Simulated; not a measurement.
# Ti2F6, r2SCAN: a self-consistent calculation at fixed positions

Program: an electronic-structure code (development build), plane waves with its own PAW datasets. The cell is a known structure type with other elements put in, at an estimated volume. It was generated, and needn't be a real material.

## Input

Lengths are in Å, energies in eV and positions fractional. Keys for the starting density, mixing and convergence are left out.

```yaml
crystal:
  lattice:
    - [4.94367888, 0.0, 0.0]
    - [-2.47183944, 4.28135446, 0.0]
    - [-2.47183944, 1.42711849, 4.48756335]
  atoms:
    - { symbol: Ti, position: [0.0, 0.0, 0.0], spin: 1.0 }
    - { symbol: Ti, position: [0.5, 0.5, 0.5], spin: 1.0 }
    - { symbol: F, position: [0.8838, 0.75, 0.75] }
    - { symbol: F, position: [0.25, 0.3838, 0.75] }
    - { symbol: F, position: [0.6162, 0.1162, 0.75] }
    - { symbol: F, position: [0.1162, 0.25, 0.25] }
    - { symbol: F, position: [0.75, 0.6162, 0.25] }
    - { symbol: F, position: [0.3838, 0.8838, 0.25] }
kpoints:
  mp_grid: { grid: [5, 5, 4], shift: [0.0, 0.0, 0.0] }
magnetization:
  spin_polarized: true
scf:
  occupations: { method: tetrahedron }
hamiltonian:
  pseudopotentials: { kind: paw }
  xc: r2scan
basis:
  ecutwfc: 500
```

## Result

- Free energy: -9878.8240 eV per cell, -1234.8530 eV per atom (its zero depends on the PAW datasets)
- Valence electrons: 66
- k-points at the start of the run: 51 (the crystal's symmetry wasn't imposed)
- Spin: collinear
- Total spin moment of the cell: about 2.0 μB

Electrons near each atom are the smooth valence density's integral over a sphere (radii in Å: Ti 1.40, F 0.96). The spheres may overlap, only waves up to 11 Å⁻¹ are summed, and the values aren't ionic charges. The spin moments are the program's own, from other spheres that don't overlap.

| Atom | Electrons | Spin moment, μB |
|---|---|---|
| Ti 1 | 11.86 | 0.72 |
| Ti 2 | 11.86 | 0.72 |
| F 3 | 6.80 | 0.00 |
| F 4 | 6.81 | 0.00 |
| F 5 | 6.80 | 0.00 |
| F 6 | 6.80 | 0.00 |
| F 7 | 6.81 | 0.00 |
| F 8 | 6.80 | 0.00 |

Long-wave Fourier components of the smooth valence density, as its integral over the cell times exp(-iG·r), in electrons:

| h k l | d, Å | Re | Im |
|---|---|---|---|
| 0 1 0 | 4.080 | 0.04 | 0.00 |
| 1 -1 -1 | 4.080 | -0.04 | 0.00 |
| 0 1 1 | 3.613 | 20.2 | 0.00 |
| 1 0 -1 | 3.613 | 20.1 | 0.00 |
| 1 -1 0 | 3.613 | 20.2 | 0.00 |
| 0 1 -1 | 2.646 | 9.68 | 0.00 |
| 1 0 1 | 2.646 | 9.63 | 0.00 |
| 1 -1 -2 | 2.646 | 9.68 | 0.00 |
| 1 1 0 | 2.472 | -1.85 | 0.00 |
| 1 -2 -1 | 2.472 | -1.78 | 0.00 |
| 2 -1 -1 | 2.472 | -1.85 | 0.00 |
| 0 1 2 | 2.279 | -0.17 | 0.00 |
| 1 -1 1 | 2.279 | 0.17 | 0.00 |
| 0 0 2 | 2.244 | -15.7 | 0.00 |

This state isn't known to be the ground state.
